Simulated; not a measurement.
# BiAlS2, r2SCAN0: a self-consistent calculation at fixed positions

Program: an electronic-structure code (development build), plane waves with its own PAW datasets. The cell is a known structure type with other elements put in, at an estimated volume. It was generated, and needn't be a real material.

## Input

Lengths are in Å, energies in eV and positions fractional. Keys for the starting density, mixing and convergence are left out.

```yaml
crystal:
  lattice:
    - [1.932698, 3.347526, 0.0]
    - [-1.932698, 3.347526, 0.0]
    - [0.0, -2.231684, 6.893706]
  atoms:
    - { symbol: Bi, position: [0.0, 0.0, 0.0] }
    - { symbol: Al, position: [0.5, 0.5, 0.5] }
    - { symbol: S, position: [0.73773, 0.73773, 0.21319] }
    - { symbol: S, position: [0.26227, 0.26227, 0.78681] }
kpoints:
  mp_grid: { grid: [3, 3, 2], shift: [0, 0, 0] }
magnetization:
  spin_polarized: false
scf:
  occupations: { method: fermi_dirac }
hamiltonian:
  pseudopotentials: { kind: paw }
  xc: r2scan0
basis:
  ecutwfc: 500
```

## Result

The hybrid ran on the mesh above. Its free energy and density were then corrected to a 5×5×3 mesh, by adding the change that an r2SCAN run showed between the two meshes.

- Free energy: -14759.7924 eV per cell, -3689.9481 eV per atom (its zero depends on the PAW datasets)
- Valence electrons: 30
- k-points at the start of the run: 8
- Spin: not polarised

Electrons near each atom are the smooth valence density's integral over a sphere (radii in Å: Bi 1.40, Al 1.40, S 1.32). The spheres may overlap, only waves up to 11 Å⁻¹ are summed, and the values aren't ionic charges.

| Atom | Electrons |
|---|---|
| Bi 1 | 12.81 |
| Al 2 | 1.60 |
| S 3 | 5.40 |
| S 4 | 5.40 |

Long-wave Fourier components of the smooth valence density, as its integral over the cell times exp(-iG·r), in electrons:

| h k l | d, Å | Re | Im |
|---|---|---|---|
| 0 0 1 | 6.894 | 13.1 | 0.00 |
| 0 0 2 | 3.447 | 3.85 | 0.00 |
| 0 1 0 | 3.304 | 7.50 | 0.00 |
| 1 0 0 | 3.304 | 7.50 | 0.00 |
| 1 1 -1 | 3.304 | 7.49 | 0.00 |
| 0 1 -1 | 3.185 | 3.14 | 0.00 |
| 1 0 -1 | 3.185 | 3.14 | 0.00 |
| 1 1 0 | 3.185 | 3.14 | 0.00 |
| 0 1 1 | 2.810 | 12.1 | 0.00 |
| 1 0 1 | 2.810 | 12.1 | 0.00 |
| 1 1 -2 | 2.810 | 12.1 | 0.00 |
| 0 1 -2 | 2.602 | 4.98 | 0.00 |
| 1 0 -2 | 2.602 | 4.98 | 0.00 |
| 1 1 1 | 2.602 | 4.98 | 0.00 |

This state isn't known to be the ground state.
